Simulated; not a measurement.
# Cl8Li6Co, PBE: a self-consistent calculation at fixed positions

Program: an electronic-structure code (development build), plane waves with its own PAW datasets. The cell is strained, with displaced atoms. It was generated, and needn't be a real material.

## Input

Lengths are in Å, energies in eV and positions fractional. Keys for the starting density, mixing and convergence are left out.

```yaml
crystal:
  lattice:
    - [-0.021763, 5.237431, 5.111223]
    - [5.040463, 0.105016, 4.984444]
    - [5.183046, 5.253235, -0.037567]
  atoms:
    - { symbol: Cl, position: [0.767785, 0.1628, 0.258201] }
    - { symbol: Cl, position: [0.270538, 0.766415, 0.249982] }
    - { symbol: Cl, position: [0.227192, 0.779224, 0.772331] }
    - { symbol: Cl, position: [0.786522, 0.243422, 0.729818] }
    - { symbol: Cl, position: [0.228279, 0.238035, 0.816241] }
    - { symbol: Cl, position: [0.779493, 0.761327, 0.183155] }
    - { symbol: Cl, position: [0.300782, 0.299145, 0.198915] }
    - { symbol: Cl, position: [0.80911, 0.732562, 0.725028] }
    - { symbol: Li, position: [0.501609, 0.992464, 0.059079] }
    - { symbol: Li, position: [0.532103, 0.981594, 0.517067] }
    - { symbol: Li, position: [0.023974, 0.514462, 0.452111] }
    - { symbol: Li, position: [0.972103, 0.50118, 0.007774] }
    - { symbol: Li, position: [0.538056, 0.530197, 0.957588] }
    - { symbol: Li, position: [0.002409, 0.03379, 0.497595] }
    - { symbol: Co, position: [0.04311, 0.991244, 0.970055] }
kpoints:
  mp_grid: { grid: [3, 3, 3], shift: [0.5, 0.0, 0.5] }
magnetization:
  spin_polarized: false
scf:
  occupations: { method: fermi_dirac }
  lower_state_search: "off"
hamiltonian:
  pseudopotentials: { kind: paw }
  xc: pbe
basis:
  ecutwfc: 420
```

## Result

- Free energy: -15011.5795 eV per cell, -1000.7720 eV per atom (its zero depends on the PAW datasets)
- Energy extrapolated to zero smearing: -15011.4884 eV per cell
- Valence electrons: 91
- k-points at the start of the run: 14
- Spin: not polarised

Electrons near each atom are the smooth valence density's integral over a sphere (radii in Å: Cl 1.28, Li 1.40, Co 1.39). The spheres may overlap, only waves up to 11 Å⁻¹ are summed, and the values aren't ionic charges.

| Atom | Electrons |
|---|---|
| Cl 1 | 6.28 |
| Cl 2 | 6.24 |
| Cl 3 | 6.35 |
| Cl 4 | 6.25 |
| Cl 5 | 6.28 |
| Cl 6 | 6.29 |
| Cl 7 | 6.28 |
| Cl 8 | 6.29 |
| Li 9 | 3.03 |
| Li 10 | 2.75 |
| Li 11 | 2.62 |
| Li 12 | 2.93 |
| Li 13 | 2.67 |
| Li 14 | 2.73 |
| Co 15 | 16.64 |

Long-wave Fourier components of the smooth valence density, as its integral over the cell times exp(-iG·r), in electrons:

| h k l | d, Å | Re | Im |
|---|---|---|---|
| 0 0 1 | 5.994 | 20.7 | 2.14 |
| 1 0 0 | 5.971 | 19.2 | -3.27 |
| 1 1 1 | 5.934 | 16.8 | 0.12 |
| 0 1 0 | 5.775 | 18.7 | 2.37 |
| 1 0 1 | 5.191 | 10.0 | 0.18 |
| 0 1 1 | 5.120 | 10.3 | 1.73 |
| 1 1 0 | 5.064 | 10.6 | 0.37 |
| 1 1 2 | 3.689 | 9.18 | 3.96 |
| 1 0 -1 | 3.660 | 8.67 | -12.6 |
| 2 1 1 | 3.658 | 8.36 | -3.88 |
| 1 -1 0 | 3.602 | 9.79 | -3.32 |
| 0 1 -1 | 3.593 | 8.92 | -0.60 |
| 1 2 1 | 3.543 | 11.0 | -3.24 |
| 2 1 2 | 3.146 | 11.1 | -4.61 |

This state isn't known to be the ground state.
